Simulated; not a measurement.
# LaBi2Cu4I, BLYP: a self-consistent calculation at fixed positions

Program: an electronic-structure code (development build), plane waves with its own PAW datasets. The cell is a known structure type with other elements put in, at an estimated volume. It was generated, and needn't be a real material.

## Input

Lengths are in Å, energies in eV and positions fractional. Keys for the starting density, mixing and convergence are left out.

```yaml
crystal:
  lattice:
    - [4.258201, 0.0, 0.0]
    - [0.0, 4.258201, 0.0]
    - [0.0, 0.0, 10.276727]
  atoms:
    - { symbol: La, position: [0.0, 0.0, 0.0] }
    - { symbol: Bi, position: [0.5, 0.5, 0.7344] }
    - { symbol: Bi, position: [0.5, 0.5, 0.2656] }
    - { symbol: Cu, position: [0.5, 0.0, 0.847] }
    - { symbol: Cu, position: [0.0, 0.5, 0.847] }
    - { symbol: Cu, position: [0.5, 0.0, 0.153] }
    - { symbol: Cu, position: [0.0, 0.5, 0.153] }
    - { symbol: I, position: [0.0, 0.0, 0.5] }
kpoints:
  mp_grid: { grid: [4, 4, 2], shift: [0.5, 0.5, 0.0] }
magnetization:
  spin_polarized: false
scf:
  occupations: { method: methfessel_paxton, width: 0.0536 }
  lower_state_search: "off"
hamiltonian:
  pseudopotentials: { kind: paw }
  xc: blyp
basis:
  ecutwfc: 420
```

## Result

- Free energy: -65182.5658 eV per cell, -8147.8207 eV per atom (its zero depends on the PAW datasets)
- Energy extrapolated to zero smearing: -65182.5649 eV per cell
- Valence electrons: 134
- k-points at the start of the run: 6
- Spin: not polarised

Electrons near each atom are the smooth valence density's integral over a sphere (radii in Å: La 1.40, Bi 1.40, Cu 1.40, I 1.40). The spheres may overlap, only waves up to 11 Å⁻¹ are summed, and the values aren't ionic charges.

| Atom | Electrons |
|---|---|
| La 1 | 8.70 |
| Bi 2 | 13.16 |
| Bi 3 | 13.16 |
| Cu 4 | 18.95 |
| Cu 5 | 18.95 |
| Cu 6 | 18.95 |
| Cu 7 | 18.95 |
| I 8 | 15.10 |

Long-wave Fourier components of the smooth valence density, as its integral over the cell times exp(-iG·r), in electrons:

| h k l | d, Å | Re | Im |
|---|---|---|---|
| 0 0 1 | 10.277 | 33.3 | 0.00 |
| 0 0 2 | 5.138 | -25.0 | 0.00 |
| 0 1 0 | 4.258 | -1.94 | 0.00 |
| 1 0 0 | 4.258 | -1.94 | 0.00 |
| 0 1 1 | 3.934 | -4.58 | 0.00 |
| 0 1 -1 | 3.934 | -4.58 | 0.00 |
| 1 0 1 | 3.934 | -4.58 | 0.00 |
| 1 0 -1 | 3.934 | -4.58 | 0.00 |
| 0 0 3 | 3.426 | -60.7 | 0.00 |
| 0 1 2 | 3.279 | 32.5 | 0.00 |
| 0 1 -2 | 3.279 | 32.5 | 0.00 |
| 1 0 2 | 3.279 | 32.5 | 0.00 |
| 1 0 -2 | 3.279 | 32.5 | 0.00 |
| 1 1 0 | 3.011 | -28.3 | 0.00 |

This state isn't known to be the ground state.
